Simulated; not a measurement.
# BAu3Sr, r2SCAN0: a self-consistent calculation at fixed positions

Program: an electronic-structure code (development build), plane waves with its own PAW datasets. The cell is a known structure type with other elements put in, at an estimated volume. It was generated, and needn't be a real material.

## Input

Lengths are in Å, energies in eV and positions fractional. Keys for the starting density, mixing and convergence are left out.

```yaml
crystal:
  lattice:
    - [4.487545, 0.0, 0.0]
    - [0.0, 4.487545, 0.0]
    - [0.0, 0.0, 4.487545]
  atoms:
    - { symbol: B, position: [0.5, 0.5, 0.5] }
    - { symbol: Au, position: [0.0, 0.5, 0.5] }
    - { symbol: Au, position: [0.5, 0.0, 0.5] }
    - { symbol: Au, position: [0.5, 0.5, 0.0] }
    - { symbol: Sr, position: [0.0, 0.0, 0.0] }
kpoints:
  mp_grid: { grid: [2, 2, 2], shift: [0, 0, 0] }
magnetization:
  spin_polarized: false
scf:
  occupations: { method: fermi_dirac }
hamiltonian:
  pseudopotentials: { kind: paw }
  xc: r2scan0
basis:
  ecutwfc: 500
```

## Result

The hybrid ran on the mesh above. Its free energy and density were then corrected to a 4×4×4 mesh, by adding the change that an r2SCAN run showed between the two meshes.

- Free energy: -43194.3904 eV per cell, -8638.8781 eV per atom (its zero depends on the PAW datasets)
- Valence electrons: 70
- k-points at the start of the run: 4
- Spin: not polarised

Electrons near each atom are the smooth valence density's integral over a sphere (radii in Å: B 1.15, Au 1.40, Sr 1.40). The spheres may overlap, only waves up to 11 Å⁻¹ are summed, and the values aren't ionic charges.

| Atom | Electrons |
|---|---|
| B 1 | 2.93 |
| Au 2 | 18.02 |
| Au 3 | 18.02 |
| Au 4 | 18.02 |
| Sr 5 | 8.09 |

Long-wave Fourier components of the smooth valence density, as its integral over the cell times exp(-iG·r), in electrons:

| h k l | d, Å | Re | Im |
|---|---|---|---|
| 0 0 1 | 4.487 | -10.6 | 0.00 |
| 0 1 0 | 4.487 | -10.6 | 0.00 |
| 1 0 0 | 4.487 | -10.6 | 0.00 |
| 0 1 1 | 3.173 | -5.98 | 0.00 |
| 0 1 -1 | 3.173 | -5.98 | 0.00 |
| 1 0 1 | 3.173 | -5.98 | 0.00 |
| 1 0 -1 | 3.173 | -5.98 | 0.00 |
| 1 1 0 | 3.173 | -5.98 | 0.00 |
| 1 -1 0 | 3.173 | -5.98 | 0.00 |
| 1 1 1 | 2.591 | 33.2 | 0.00 |
| 1 1 -1 | 2.591 | 33.2 | 0.00 |
| 1 -1 1 | 2.591 | 33.2 | 0.00 |
| 1 -1 -1 | 2.591 | 33.2 | 0.00 |
| 0 0 2 | 2.244 | 28.9 | 0.00 |

This state isn't known to be the ground state.
